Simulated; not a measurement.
# H10FeMg2PtNa2, a composed functional: a self-consistent calculation at fixed positions

Program: an electronic-structure code (development build), plane waves with its own PAW datasets. The cell is a stack of two films. It was generated, and needn't be a real material.

## Input

Lengths are in Å, energies in eV and positions fractional. Keys for the starting density, mixing and convergence are left out.

```yaml
crystal:
  lattice:
    - [4.77568, -0.065873, -0.006236]
    - [2.215113, 4.173957, 0.035526]
    - [-0.011671, 0.081955, 8.943596]
  atoms:
    - { symbol: H, position: [0.703961, 0.742403, 0.094154] }
    - { symbol: H, position: [0.362404, 0.918478, 0.273642] }
    - { symbol: H, position: [0.36363, 0.439142, 0.272801] }
    - { symbol: H, position: [0.692087, 0.278318, 0.096607] }
    - { symbol: H, position: [0.860938, 0.420809, 0.268434] }
    - { symbol: H, position: [0.211904, 0.750284, 0.093434] }
    - { symbol: Fe, position: [0.535961, 0.589555, 0.184094] }
    - { symbol: Mg, position: [0.868361, 0.91669, 0.282022] }
    - { symbol: Mg, position: [0.2106, 0.241363, 0.086809] }
    - { symbol: H, position: [0.264142, 0.819475, 0.787003] }
    - { symbol: H, position: [0.10518, 0.647644, 0.567644] }
    - { symbol: H, position: [0.671429, 0.071847, 0.568855] }
    - { symbol: H, position: [0.830684, 0.235931, 0.786702] }
    - { symbol: Pt, position: [0.974928, 0.949717, 0.676377] }
    - { symbol: Na, position: [0.627993, 0.608141, 0.547014] }
    - { symbol: Na, position: [0.315511, 0.280459, 0.802255] }
kpoints:
  mp_grid: { grid: [4, 4, 2], shift: [0.5, 0.0, 0.5] }
magnetization:
  spin_polarized: false
scf:
  occupations: { method: fermi_dirac }
  lower_state_search: "off"
hamiltonian:
  pseudopotentials: { kind: paw }
  xc: { exchange: r2scan, correlation: pbe }
basis:
  ecutwfc: 500
```

## Result

- Free energy: -24013.3021 eV per cell, -1500.8314 eV per atom (its zero depends on the PAW datasets)
- Energy extrapolated to zero smearing: -24013.3019 eV per cell
- Valence electrons: 82
- k-points at the start of the run: 16
- Spin: not polarised

Electrons near each atom are the smooth valence density's integral over a sphere (radii in Å: H 0.66, Fe 1.40, Mg 1.40, Pt 1.40, Na 1.40). The spheres may overlap, only waves up to 11 Å⁻¹ are summed, and the values aren't ionic charges.

| Atom | Electrons |
|---|---|
| H 1 | 0.72 |
| H 2 | 0.69 |
| H 3 | 0.72 |
| H 4 | 0.71 |
| H 5 | 0.70 |
| H 6 | 0.69 |
| Fe 7 | 16.82 |
| Mg 8 | 8.66 |
| Mg 9 | 8.70 |
| H 10 | 0.77 |
| H 11 | 0.74 |
| H 12 | 0.75 |
| H 13 | 0.76 |
| Pt 14 | 17.59 |
| Na 15 | 8.28 |
| Na 16 | 8.28 |

Long-wave Fourier components of the smooth valence density, as its integral over the cell times exp(-iG·r), in electrons:

| h k l | d, Å | Re | Im |
|---|---|---|---|
| 0 0 1 | 8.943 | 0.01 | -4.22 |
| 0 0 2 | 4.471 | -23.4 | -27.5 |
| 1 0 0 | 4.249 | -0.67 | 2.23 |
| 0 1 0 | 4.204 | 1.51 | 5.79 |
| 1 1 0 | 4.054 | 12.7 | -0.96 |
| 1 0 -1 | 3.854 | -13.8 | -27.9 |
| 0 1 1 | 3.831 | 1.81 | 0.46 |
| 1 0 1 | 3.822 | 0.31 | 0.28 |
| 0 1 -1 | 3.778 | -14.0 | -25.2 |
| 1 1 1 | 3.702 | -19.3 | -3.20 |
| 1 1 -1 | 3.682 | 0.52 | -2.77 |
| 1 0 -2 | 3.097 | -6.72 | -1.79 |
| 0 1 2 | 3.091 | -1.21 | -0.21 |
| 1 0 2 | 3.064 | -1.51 | 0.07 |

This state isn't known to be the ground state.
